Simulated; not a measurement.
# SnMn3N, PBE0: a self-consistent calculation at fixed positions

Program: an electronic-structure code (development build), plane waves with its own PAW datasets. The cell is strained, with displaced atoms. It was generated, and needn't be a real material.

## Input

Lengths are in Å, energies in eV and positions fractional. Keys for the starting density, mixing and convergence are left out.

```yaml
crystal:
  lattice:
    - [4.047052, 0.015173, -0.032632]
    - [0.015173, 4.093237, 0.012957]
    - [-0.032632, 0.012957, 3.994692]
  atoms:
    - { symbol: Sn, position: [0.048599, 0.023056, 0.006543] }
    - { symbol: Mn, position: [0.978397, 0.528894, 0.583755], spin: 4.5 }
    - { symbol: Mn, position: [0.519191, 0.005597, 0.462933], spin: 4.5 }
    - { symbol: Mn, position: [0.480634, 0.454631, 0.011956], spin: 4.5 }
    - { symbol: "N", position: [0.443299, 0.533782, 0.557062] }
kpoints:
  mp_grid: { grid: [5, 5, 5], shift: [0, 0, 0] }
magnetization:
  spin_polarized: true
scf:
  occupations: { method: fermi_dirac }
hamiltonian:
  pseudopotentials: { kind: paw }
  xc: pbe0
basis:
  ecutwfc: 420
```

## Result

- Free energy: -18105.6684 eV per cell, -3621.1337 eV per atom (its zero depends on the PAW datasets)
- Energy extrapolated to zero smearing: -18105.6630 eV per cell
- Valence electrons: 64
- k-points at the start of the run: 63
- Spin: collinear
- Total spin moment of the cell: about 4.0 μB

Electrons near each atom are the smooth valence density's integral over a sphere (radii in Å: Sn 1.40, Mn 1.40, N 1.02). The spheres may overlap, only waves up to 11 Å⁻¹ are summed, and the values aren't ionic charges. The spin moments are the program's own, from other spheres that don't overlap.

| Atom | Electrons | Spin moment, μB |
|---|---|---|
| Sn 1 | 12.66 | -0.04 |
| Mn 2 | 14.76 | 3.35 |
| Mn 3 | 14.57 | 3.55 |
| Mn 4 | 14.92 | -3.21 |
| N 5 | 5.14 | -0.03 |

Long-wave Fourier components of the smooth valence density, as its integral over the cell times exp(-iG·r), in electrons:

| h k l | d, Å | Re | Im |
|---|---|---|---|
| 0 1 0 | 4.093 | -5.27 | -2.27 |
| 1 0 0 | 4.047 | -6.08 | -2.88 |
| 0 0 1 | 3.994 | -3.64 | 3.34 |
| 1 1 0 | 2.889 | -0.45 | 3.14 |
| 0 1 1 | 2.868 | -1.61 | -14.0 |
| 1 -1 0 | 2.867 | 0.86 | -3.40 |
| 1 0 -1 | 2.866 | 1.69 | -11.5 |
| 0 1 -1 | 2.849 | 1.40 | 2.20 |
| 1 0 1 | 2.820 | 1.24 | 1.84 |
| 1 1 -1 | 2.349 | 26.9 | 0.92 |
| 1 -1 -1 | 2.347 | 27.5 | 0.04 |
| 1 1 1 | 2.333 | 27.0 | -3.59 |
| 1 -1 1 | 2.312 | 28.7 | -4.36 |
| 0 2 0 | 2.046 | 28.5 | -1.55 |

This state isn't known to be the ground state.
